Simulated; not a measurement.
# Si2O8Fe4, r2SCAN: a self-consistent calculation at fixed positions

Program: an electronic-structure code (development build), plane waves with its own PAW datasets. The cell matches entry 1529934 of the Crystallography Open Database, at 0.967 times its volume per atom.

## Input

Lengths are in Å, energies in eV and positions fractional. Keys for the starting density, mixing and convergence are left out.

```yaml
crystal:
  lattice:
    - [0.0, 4.06031036, 4.06031036]
    - [4.06031036, 0.0, 4.06031036]
    - [4.06031036, 4.06031036, 0.0]
  atoms:
    - { symbol: Si, position: [0.125, 0.125, 0.125] }
    - { symbol: Si, position: [0.875, 0.875, 0.875] }
    - { symbol: O, position: [0.2409, 0.2409, 0.2409] }
    - { symbol: O, position: [0.2227, 0.7591, 0.7591] }
    - { symbol: O, position: [0.2409, 0.2409, 0.7773] }
    - { symbol: O, position: [0.7591, 0.2227, 0.7591] }
    - { symbol: O, position: [0.7773, 0.2409, 0.2409] }
    - { symbol: O, position: [0.7591, 0.7591, 0.7591] }
    - { symbol: O, position: [0.2409, 0.7773, 0.2409] }
    - { symbol: O, position: [0.7591, 0.7591, 0.2227] }
    - { symbol: Fe, position: [0.5, 0.5, 0.5] }
    - { symbol: Fe, position: [0.0, 0.5, 0.5] }
    - { symbol: Fe, position: [0.5, 0.5, 0.0] }
    - { symbol: Fe, position: [0.5, 0.0, 0.5] }
kpoints:
  mp_grid: { grid: [4, 4, 4], shift: [0.0, 0.0, 0.0] }
magnetization:
  spin_polarized: false
scf:
  occupations: { method: gaussian, width: 0.015 }
  lower_state_search: "off"
hamiltonian:
  pseudopotentials: { kind: paw }
  xc: r2scan
basis:
  ecutwfc: 500
```

## Result

- Free energy: -23771.9223 eV per cell, -1697.9945 eV per atom (its zero depends on the PAW datasets)
- Energy extrapolated to zero smearing: -23771.9223 eV per cell
- Valence electrons: 120
- k-points at the start of the run: 8
- Spin: not polarised

Electrons near each atom are the smooth valence density's integral over a sphere (radii in Å: Si 1.40, O 0.95, Fe 1.40). The spheres may overlap, only waves up to 11 Å⁻¹ are summed, and the values aren't ionic charges.

| Atom | Electrons |
|---|---|
| Si 1 | 7.16 |
| Si 2 | 7.16 |
| O 3 | 5.87 |
| O 4 | 5.87 |
| O 5 | 5.87 |
| O 6 | 5.87 |
| O 7 | 5.87 |
| O 8 | 5.87 |
| O 9 | 5.87 |
| O 10 | 5.87 |
| Fe 11 | 15.69 |
| Fe 12 | 15.69 |
| Fe 13 | 15.69 |
| Fe 14 | 15.69 |

Long-wave Fourier components of the smooth valence density, as its integral over the cell times exp(-iG·r), in electrons:

| h k l | d, Å | Re | Im |
|---|---|---|---|
| 0 0 1 | 4.688 | -20.6 | 0.00 |
| 0 1 0 | 4.688 | -20.6 | 0.00 |
| 1 0 0 | 4.688 | -20.6 | 0.00 |
| 1 1 1 | 4.688 | 20.6 | 0.00 |
| 1 2 1 | 2.871 | -2.01 | 0.00 |
| 2 1 1 | 2.871 | -2.01 | 0.00 |
| 0 1 -1 | 2.871 | 2.01 | 0.00 |
| 1 0 -1 | 2.871 | 2.01 | 0.00 |
| 1 1 2 | 2.871 | -2.01 | 0.00 |
| 1 -1 0 | 2.871 | 2.01 | 0.00 |
| 0 1 2 | 2.449 | -21.6 | 0.00 |
| 0 2 1 | 2.449 | -21.6 | 0.00 |
| 1 0 2 | 2.449 | -21.6 | 0.00 |
| 1 1 -1 | 2.449 | 21.6 | 0.00 |

This state isn't known to be the ground state.
